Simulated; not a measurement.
# Zr4Ag2, BLYP: a self-consistent calculation at fixed positions

Program: an electronic-structure code (development build), plane waves with its own PAW datasets. The cell is disordered. It was generated, and needn't be a real material.

## Input

Lengths are in Å, energies in eV and positions fractional. Keys for the starting density, mixing and convergence are left out.

```yaml
crystal:
  lattice:
    - [5.47847, 0.6949, -0.666647]
    - [-0.426715, 4.290299, 0.171922]
    - [0.296415, 0.496065, 5.325881]
  atoms:
    - { symbol: Zr, position: [0.382038, 0.084469, 0.7741] }
    - { symbol: Zr, position: [0.601236, 0.554944, 0.446794] }
    - { symbol: Zr, position: [0.080165, 0.590576, 0.280573] }
    - { symbol: Zr, position: [0.882341, 0.00888, 0.667563] }
    - { symbol: Ag, position: [0.643706, 0.552169, 0.949992] }
    - { symbol: Ag, position: [0.367007, 0.086544, 0.267827] }
kpoints:
  mp_grid: { grid: [3, 4, 4], shift: [0.5, 0.5, 0.5] }
magnetization:
  spin_polarized: false
scf:
  occupations: { method: methfessel_paxton, width: 0.2665 }
  lower_state_search: "off"
hamiltonian:
  pseudopotentials: { kind: paw }
  xc: blyp
basis:
  ecutwfc: 420
```

## Result

- Free energy: -31993.6016 eV per cell, -5332.2669 eV per atom (its zero depends on the PAW datasets)
- Energy extrapolated to zero smearing: -31993.6006 eV per cell
- Valence electrons: 86
- k-points at the start of the run: 24
- Spin: not polarised

Electrons near each atom are the smooth valence density's integral over a sphere (radii in Å: Zr 1.40, Ag 1.40). The spheres may overlap, only waves up to 11 Å⁻¹ are summed, and the values aren't ionic charges.

| Atom | Electrons |
|---|---|
| Zr 1 | 10.30 |
| Zr 2 | 10.51 |
| Zr 3 | 10.12 |
| Zr 4 | 10.24 |
| Ag 5 | 18.45 |
| Ag 6 | 18.55 |

Long-wave Fourier components of the smooth valence density, as its integral over the cell times exp(-iG·r), in electrons:

| h k l | d, Å | Re | Im |
|---|---|---|---|
| 1 0 0 | 5.552 | -20.9 | 1.85 |
| 0 0 1 | 5.306 | -0.08 | -6.13 |
| 0 1 0 | 4.279 | -0.79 | -0.41 |
| 1 0 -1 | 3.949 | 9.32 | 3.49 |
| 1 0 1 | 3.732 | -22.1 | 7.02 |
| 0 1 1 | 3.560 | -9.27 | 5.94 |
| 1 1 0 | 3.438 | -9.45 | -13.8 |
| 1 -1 0 | 3.342 | 11.3 | -24.6 |
| 0 1 -1 | 3.141 | -8.05 | -1.13 |
| 1 -1 -1 | 3.016 | 13.0 | -17.8 |
| 1 1 1 | 2.978 | 1.14 | 3.87 |
| 1 1 -1 | 2.800 | -1.52 | -21.4 |
| 2 0 0 | 2.776 | 1.39 | 1.24 |
| 1 -1 1 | 2.672 | -4.64 | 4.38 |

This state isn't known to be the ground state.
